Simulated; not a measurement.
# Hg2Mn2, a composed functional: a self-consistent calculation at fixed positions

Program: an electronic-structure code (development build), plane waves with its own PAW datasets. The cell is strained, with displaced atoms. It was generated, and needn't be a real material.

## Input

Lengths are in Å, energies in eV and positions fractional. Keys for the starting density, mixing and convergence are left out.

```yaml
crystal:
  lattice:
    - [6.519547, 0.065318, 0.073838]
    - [0.032659, 3.323605, 0.027989]
    - [0.036919, 0.027989, 3.343822]
  atoms:
    - { symbol: Hg, position: [0.981173, 0.9772, 0.993987], spin: 0.0 }
    - { symbol: Hg, position: [0.497431, 0.026532, 0.000296], spin: 0.0 }
    - { symbol: Mn, position: [0.225239, 0.486409, 0.512708], spin: 4.5 }
    - { symbol: Mn, position: [0.755206, 0.516313, 0.503504], spin: -4.5 }
kpoints:
  mp_grid: { grid: [3, 5, 5], shift: [0.0, 0.5, 0.5] }
magnetization:
  spin_polarized: true
scf:
  occupations: { method: fermi_dirac }
hamiltonian:
  pseudopotentials: { kind: paw }
  xc: { exchange: { rpbe: 0.28, b88: 0.72 }, correlation: vwn5 }
basis:
  ecutwfc: 420
```

## Result

- Free energy: -35748.2253 eV per cell, -8937.0563 eV per atom (its zero depends on the PAW datasets)
- Energy extrapolated to zero smearing: -35748.1603 eV per cell
- Valence electrons: 70
- k-points at the start of the run: 38
- Spin: collinear
- Total spin moment of the cell: about 0.1 μB

Electrons near each atom are the smooth valence density's integral over a sphere (radii in Å: Hg 1.40, Mn 1.40). The spheres may overlap, only waves up to 11 Å⁻¹ are summed, and the values aren't ionic charges. The spin moments are the program's own, from other spheres that don't overlap.

| Atom | Electrons | Spin moment, μB |
|---|---|---|
| Hg 1 | 18.82 | -0.01 |
| Hg 2 | 18.72 | 0.00 |
| Mn 3 | 14.08 | 3.75 |
| Mn 4 | 14.17 | -3.65 |

Long-wave Fourier components of the smooth valence density, as its integral over the cell times exp(-iG·r), in electrons:

| h k l | d, Å | Re | Im |
|---|---|---|---|
| 1 0 0 | 6.517 | 2.45 | 1.98 |
| 0 0 1 | 3.343 | 5.14 | 1.62 |
| 0 1 0 | 3.323 | 4.84 | -0.13 |
| 2 0 0 | 3.259 | 5.11 | 0.94 |
| 1 0 1 | 3.002 | -1.53 | 1.74 |
| 1 1 0 | 2.984 | -4.19 | 4.89 |
| 1 0 -1 | 2.948 | -2.58 | 0.47 |
| 1 -1 0 | 2.937 | 0.19 | -2.57 |
| 0 1 1 | 2.376 | 37.0 | -0.93 |
| 2 0 1 | 2.360 | 36.5 | 4.19 |
| 2 1 0 | 2.350 | 35.4 | 4.22 |
| 0 1 -1 | 2.337 | 36.4 | 0.16 |
| 2 0 -1 | 2.308 | 35.4 | 5.11 |
| 2 -1 0 | 2.304 | 35.7 | 5.00 |

This state isn't known to be the ground state.
